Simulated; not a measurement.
# Mg3Dy, PBE: a self-consistent calculation at fixed positions

Program: an electronic-structure code (development build), plane waves with its own PAW datasets. The cell is strained, with displaced atoms. It was generated, and needn't be a real material.

## Input

Lengths are in Å, energies in eV and positions fractional. Keys for the starting density, mixing and convergence are left out.

```yaml
crystal:
  lattice:
    - [0.0332, 3.429926, 3.562821]
    - [3.611404, -0.052299, 3.648319]
    - [3.616505, 3.520525, -0.057399]
  atoms:
    - { symbol: Mg, position: [0.455856, 0.505814, 0.49293] }
    - { symbol: Mg, position: [0.273996, 0.321093, 0.238083] }
    - { symbol: Mg, position: [0.738074, 0.698592, 0.809244] }
    - { symbol: Dy, position: [0.967358, 0.04187, 0.043416], spin: 0.25 }
kpoints:
  mp_grid: { grid: [5, 4, 4], shift: [0.5, 0.5, 0.5] }
magnetization:
  spin_polarized: true
scf:
  occupations: { method: fermi_dirac }
hamiltonian:
  pseudopotentials: { kind: paw }
  xc: pbe
basis:
  ecutwfc: 420
```

## Result

- Free energy: -16376.1414 eV per cell, -4094.0353 eV per atom (its zero depends on the PAW datasets)
- Valence electrons: 50
- Spin: collinear
- Total spin moment of the cell: about 4.7 μB

Electrons near each atom are the smooth valence density's integral over a sphere (radii in Å: Mg 1.40, Dy 1.40). The spheres may overlap, only waves up to 11 Å⁻¹ are summed, and the values aren't ionic charges. The spin moments are the program's own, from other spheres that don't overlap.

| Atom | Electrons | Spin moment, μB |
|---|---|---|
| Mg 1 | 9.00 | -0.01 |
| Mg 2 | 9.09 | 0.00 |
| Mg 3 | 9.06 | 0.00 |
| Dy 4 | 17.91 | 4.59 |

Long-wave Fourier components of the smooth valence density, as its integral over the cell times exp(-iG·r), in electrons:

| h k l | d, Å | Re | Im |
|---|---|---|---|
| 0 0 1 | 4.189 | 10.2 | -5.03 |
| 0 1 0 | 4.180 | 0.49 | -3.32 |
| 1 1 1 | 4.099 | 10.8 | -8.30 |
| 1 0 0 | 4.048 | 5.14 | 0.93 |
| 1 1 0 | 3.632 | 8.19 | 2.37 |
| 0 1 1 | 3.597 | 4.96 | -3.98 |
| 1 0 1 | 3.499 | 6.21 | 4.30 |
| 0 1 -1 | 2.572 | 28.4 | 0.48 |
| 1 2 1 | 2.566 | 25.4 | -7.74 |
| 1 0 -1 | 2.546 | 28.4 | 7.94 |
| 1 1 2 | 2.522 | 27.2 | -9.18 |
| 1 -1 0 | 2.494 | 28.3 | 7.17 |
| 2 1 1 | 2.471 | 27.6 | -1.27 |
| 1 2 0 | 2.208 | 12.5 | -5.81 |

This state isn't known to be the ground state. An open f shell has many self-consistent states, and a run often ends in a higher one.
